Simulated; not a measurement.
# Os2SbB2, a composed functional: a self-consistent calculation at fixed positions

Program: an electronic-structure code (development build), plane waves with its own PAW datasets. The cell is a known structure type with other elements put in, then strained and with its atoms displaced. It was generated, and needn't be a real material.

## Input

Lengths are in Å, energies in eV and positions fractional. Keys for the starting density, mixing and convergence are left out.

```yaml
crystal:
  lattice:
    - [0.082848, 3.944374, -0.0652]
    - [3.990261, 0.082848, -0.056395]
    - [2.10208, 2.089367, -4.621996]
  atoms:
    - { symbol: Os, position: [0.766278, 0.263678, 0.462636] }
    - { symbol: Os, position: [0.301677, 0.738188, 0.503108] }
    - { symbol: Sb, position: [0.94622, 0.018034, 0.05086] }
    - { symbol: B, position: [0.33665, 0.454601, 0.252109] }
    - { symbol: B, position: [0.690807, 0.667322, 0.693175] }
kpoints:
  mp_grid: { grid: [5, 5, 4], shift: [0.0, 0.5, 0.0] }
magnetization:
  spin_polarized: false
scf:
  occupations: { method: fermi_dirac }
  lower_state_search: "off"
hamiltonian:
  pseudopotentials: { kind: paw }
  xc: { exchange: r2scan, correlation: pbe }
basis:
  ecutwfc: 500
```

## Result

- Free energy: -29599.5388 eV per cell, -5919.9078 eV per atom (its zero depends on the PAW datasets)
- Energy extrapolated to zero smearing: -29599.4891 eV per cell
- Valence electrons: 53
- k-points at the start of the run: 51
- Spin: not polarised

Electrons near each atom are the smooth valence density's integral over a sphere (radii in Å: Os 1.40, Sb 1.40, B 1.15). The spheres may overlap, only waves up to 11 Å⁻¹ are summed, and the values aren't ionic charges.

| Atom | Electrons |
|---|---|
| Os 1 | 15.25 |
| Os 2 | 15.28 |
| Sb 3 | 13.11 |
| B 4 | 2.93 |
| B 5 | 2.97 |

Long-wave Fourier components of the smooth valence density, as its integral over the cell times exp(-iG·r), in electrons:

| h k l | d, Å | Re | Im |
|---|---|---|---|
| 0 0 1 | 4.558 | -14.2 | -6.40 |
| 0 1 1 | 3.690 | 6.65 | -4.05 |
| 1 0 1 | 3.660 | 12.5 | -0.63 |
| 0 1 0 | 3.616 | 5.79 | -0.12 |
| 1 0 0 | 3.575 | 5.68 | 3.97 |
| 1 1 1 | 2.862 | -6.24 | 0.37 |
| 1 -1 0 | 2.747 | -6.53 | 7.68 |
| 1 1 2 | 2.472 | 20.3 | -2.85 |
| 0 1 2 | 2.449 | 9.49 | -4.53 |
| 1 0 2 | 2.445 | 3.30 | -1.91 |
| 0 1 -1 | 2.385 | 11.0 | 0.41 |
| 1 1 0 | 2.378 | 19.8 | -1.30 |
| 1 0 -1 | 2.370 | 7.01 | 3.98 |
| 1 -1 1 | 2.356 | 20.0 | -0.14 |

This state isn't known to be the ground state.
